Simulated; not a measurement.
# Ag2Se4Fe2, a composed functional: a self-consistent calculation at fixed positions

Program: an electronic-structure code (development build), plane waves with its own PAW datasets. The cell is a known structure type with other elements put in, at an estimated volume. It was generated, and needn't be a real material.

## Input

Lengths are in Å, energies in eV and positions fractional. Keys for the starting density, mixing and convergence are left out.

```yaml
crystal:
  lattice:
    - [0.0, 5.946044, 0.0]
    - [5.946044, 0.0, 0.0]
    - [2.973022, 2.973022, -5.41027]
  atoms:
    - { symbol: Ag, position: [0.0, 0.0, 0.0] }
    - { symbol: Ag, position: [0.75, 0.25, 0.5] }
    - { symbol: Se, position: [0.375, 0.415, 0.75] }
    - { symbol: Se, position: [0.585, 0.125, 0.25] }
    - { symbol: Se, position: [0.875, 0.835, 0.75] }
    - { symbol: Se, position: [0.165, 0.625, 0.25] }
    - { symbol: Fe, position: [0.5, 0.5, 0.0] }
    - { symbol: Fe, position: [0.25, 0.75, 0.5] }
kpoints:
  mp_grid: { grid: [4, 4, 4], shift: [0.0, 0.0, 0.0] }
magnetization:
  spin_polarized: false
scf:
  occupations: { method: tetrahedron }
  lower_state_search: "off"
hamiltonian:
  pseudopotentials: { kind: paw }
  xc: { exchange: rpbe, correlation: lyp }
basis:
  ecutwfc: 420
```

## Result

- Free energy: -46063.2336 eV per cell, -5757.9042 eV per atom (its zero depends on the PAW datasets)
- Valence electrons: 134
- k-points at the start of the run: 13
- Spin: not polarised

Electrons near each atom are the smooth valence density's integral over a sphere (radii in Å: Ag 1.40, Se 1.40, Fe 1.40). The spheres may overlap, only waves up to 11 Å⁻¹ are summed, and the values aren't ionic charges.

| Atom | Electrons |
|---|---|
| Ag 1 | 18.05 |
| Ag 2 | 18.05 |
| Se 3 | 15.09 |
| Se 4 | 15.09 |
| Se 5 | 15.09 |
| Se 6 | 15.09 |
| Fe 7 | 15.66 |
| Fe 8 | 15.66 |

Long-wave Fourier components of the smooth valence density, as the integral over the cell of the density times exp(-iG·r), in electrons:

| h k l | d, Å | Re | Im |
|---|---|---|---|
| 0 1 0 | 5.211 | -2.60 | 2.60 |
| 0 1 1 | 5.211 | -2.60 | -2.60 |
| 1 0 0 | 5.211 | -2.60 | -2.60 |
| 1 0 1 | 5.211 | -2.60 | 2.60 |
| 1 1 0 | 3.320 | 51.1 | 44.8 |
| 1 1 2 | 3.320 | 51.1 | -44.8 |
| 1 -1 1 | 3.320 | 51.1 | 44.8 |
| 1 -1 -1 | 3.320 | 51.1 | -44.8 |
| 0 1 2 | 3.084 | 5.22 | -5.22 |
| 0 1 -1 | 3.084 | 5.22 | 5.22 |
| 1 0 2 | 3.084 | 5.22 | 5.22 |
| 1 0 -1 | 3.084 | 5.22 | -5.22 |
| 0 2 1 | 2.973 | 7.30 | 0.00 |
| 2 0 1 | 2.973 | 7.30 | 0.00 |

This state isn't known to be the ground state. Spin polarisation was switched off, and a magnetic state may lie much lower.
